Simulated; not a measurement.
# Sn2ZnNa6, r2SCAN: a self-consistent calculation at fixed positions

Program: an electronic-structure code (development build), plane waves with its own PAW datasets. The cell is a slab in vacuum. It was generated, and needn't be a real material.

## Input

Lengths are in Å, energies in eV and positions fractional. Keys for the starting density, mixing and convergence are left out.

```yaml
crystal:
  lattice:
    - [9.402123, 0.0, 0.0]
    - [0.029663, 5.485178, 0.0]
    - [0.0, 0.0, 21.71684761]
  atoms:
    - { symbol: Sn, position: [0.800581, 0.839948, 0.52639806] }
    - { symbol: Sn, position: [0.240385, 0.845733, 0.39140119] }
    - { symbol: Zn, position: [0.044436, 0.848235, 0.45968333] }
    - { symbol: Na, position: [0.742339, 0.3342, 0.4421039] }
    - { symbol: Na, position: [0.302128, 0.321907, 0.47311177] }
    - { symbol: Na, position: [0.109736, 0.8333, 0.59756098] }
    - { symbol: Na, position: [0.983788, 0.332675, 0.54808208] }
    - { symbol: Na, position: [0.44806, 0.839028, 0.53730398] }
    - { symbol: Na, position: [0.658228, 0.34832, 0.60859881] }
kpoints:
  mp_grid: { grid: [2, 4, 1], shift: [0.0, 0.5, 0.0] }
magnetization:
  spin_polarized: false
scf:
  occupations: { method: gaussian, width: 0.158 }
  lower_state_search: "off"
hamiltonian:
  pseudopotentials: { kind: paw }
  xc: r2scan
efield:
  axis: 3
  dipole_correction: true
basis:
  ecutwfc: 500
```

## Result

- Free energy: -24332.4646 eV per cell, -2703.6072 eV per atom (its zero depends on the PAW datasets)
- Energy extrapolated to zero smearing: -24332.4125 eV per cell
- Valence electrons: 94
- k-points at the start of the run: 4
- Spin: not polarised

Electrons near each atom are the smooth valence density's integral over a sphere (radii in Å: Sn 1.40, Zn 1.40, Na 1.40). The spheres may overlap, only waves up to 11 Å⁻¹ are summed, and the values aren't ionic charges.

| Atom | Electrons |
|---|---|
| Sn 1 | 12.21 |
| Sn 2 | 12.19 |
| Zn 3 | 11.26 |
| Na 4 | 8.14 |
| Na 5 | 8.22 |
| Na 6 | 8.21 |
| Na 7 | 8.24 |
| Na 8 | 8.20 |
| Na 9 | 8.15 |

Long-wave Fourier components of the smooth valence density, as its integral over the cell times exp(-iG·r), in electrons:

| h k l | d, Å | Re | Im |
|---|---|---|---|
| 0 0 1 | 21.717 | -84.4 | 1.31 |
| 0 0 2 | 10.858 | 59.8 | -2.50 |
| 1 0 0 | 9.402 | 15.2 | -3.57 |
| 1 0 1 | 8.628 | -24.7 | 1.17 |
| 1 0 -1 | 8.628 | -3.74 | 2.09 |
| 0 0 3 | 7.239 | -30.2 | 3.23 |
| 1 0 2 | 7.108 | 27.5 | 3.68 |
| 1 0 -2 | 7.108 | -4.58 | 2.15 |
| 1 0 3 | 5.736 | -22.3 | -8.13 |
| 1 0 -3 | 5.736 | 7.26 | -6.27 |
| 0 1 0 | 5.485 | 11.5 | 14.8 |
| 0 0 4 | 5.429 | 5.63 | -2.92 |
| 0 1 1 | 5.318 | -6.65 | -16.3 |
| 0 1 -1 | 5.318 | -13.8 | -9.45 |

This state isn't known to be the ground state.
